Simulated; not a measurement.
# Y4Rb2Cu2S8, PBE: a self-consistent calculation at fixed positions

Program: an electronic-structure code (development build), plane waves with its own PAW datasets. The cell is a known structure type with other elements put in, at an estimated volume. It was generated, and needn't be a real material.

## Input

Lengths are in Å, energies in eV and positions fractional. Keys for the starting density, mixing and convergence are left out.

```yaml
crystal:
  lattice:
    - [4.015012, 0.0, 0.0]
    - [2.007506, -6.87532, 0.0]
    - [0.0, 0.0, -13.856055]
  atoms:
    - { symbol: "Y", position: [0.36584, 0.26832, 0.93801] }
    - { symbol: "Y", position: [0.63416, 0.73168, 0.43801] }
    - { symbol: "Y", position: [0.63416, 0.73168, 0.06199] }
    - { symbol: "Y", position: [0.36584, 0.26832, 0.56199] }
    - { symbol: Rb, position: [0.10763, 0.78474, 0.75] }
    - { symbol: Rb, position: [0.89237, 0.21526, 0.25] }
    - { symbol: Cu, position: [0.83481, 0.33038, 0.75] }
    - { symbol: Cu, position: [0.16519, 0.66962, 0.25] }
    - { symbol: S, position: [0.42618, 0.14764, 0.75] }
    - { symbol: S, position: [0.57382, 0.85236, 0.25] }
    - { symbol: S, position: [0.26137, 0.47726, 0.39046] }
    - { symbol: S, position: [0.73863, 0.52274, 0.89046] }
    - { symbol: S, position: [0.73863, 0.52274, 0.60954] }
    - { symbol: S, position: [0.26137, 0.47726, 0.10954] }
    - { symbol: S, position: [0.0, 0.0, 0.0] }
    - { symbol: S, position: [0.0, 0.0, 0.5] }
kpoints:
  mp_grid: { grid: [5, 3, 2], shift: [0.0, 0.5, 0.5] }
magnetization:
  spin_polarized: false
scf:
  occupations: { method: fermi_dirac }
  lower_state_search: "off"
hamiltonian:
  pseudopotentials: { kind: paw }
  xc: pbe
basis:
  ecutwfc: 420
```

## Result

- Free energy: -42422.9742 eV per cell, -2651.4359 eV per atom (its zero depends on the PAW datasets)
- Energy extrapolated to zero smearing: -42422.9729 eV per cell
- Valence electrons: 148
- k-points at the start of the run: 8
- Spin: not polarised

Electrons near each atom are the smooth valence density's integral over a sphere (radii in Å: Y 1.40, Rb 1.40, Cu 1.40, S 1.32). The spheres may overlap, only waves up to 11 Å⁻¹ are summed, and the values aren't ionic charges.

| Atom | Electrons |
|---|---|
| Y 1 | 8.79 |
| Y 2 | 8.79 |
| Y 3 | 8.79 |
| Y 4 | 8.79 |
| Rb 5 | 7.49 |
| Rb 6 | 7.49 |
| Cu 7 | 18.65 |
| Cu 8 | 18.65 |
| S 9 | 5.44 |
| S 10 | 5.44 |
| S 11 | 5.44 |
| S 12 | 5.44 |
| S 13 | 5.44 |
| S 14 | 5.44 |
| S 15 | 5.35 |
| S 16 | 5.35 |

Long-wave Fourier components of the smooth valence density, as its integral over the cell times exp(-iG·r), in electrons:

| h k l | d, Å | Re | Im |
|---|---|---|---|
| 0 0 2 | 6.928 | -20.8 | 0.00 |
| 0 1 0 | 6.875 | -22.3 | 0.00 |
| 0 1 1 | 6.159 | 36.3 | 0.00 |
| 0 1 -1 | 6.159 | -36.3 | 0.00 |
| 0 1 2 | 4.880 | 11.1 | 0.00 |
| 0 1 -2 | 4.880 | 11.1 | 0.00 |
| 1 0 0 | 3.854 | 6.99 | 0.00 |
| 1 1 0 | 3.854 | 6.99 | 0.00 |
| 0 1 3 | 3.834 | -1.09 | 0.00 |
| 0 1 -3 | 3.834 | 1.09 | 0.00 |
| 1 0 1 | 3.713 | -19.2 | 0.00 |
| 1 0 -1 | 3.713 | 19.2 | 0.00 |
| 1 1 1 | 3.713 | 19.2 | 0.00 |
| 1 1 -1 | 3.713 | -19.2 | 0.00 |

This state isn't known to be the ground state.
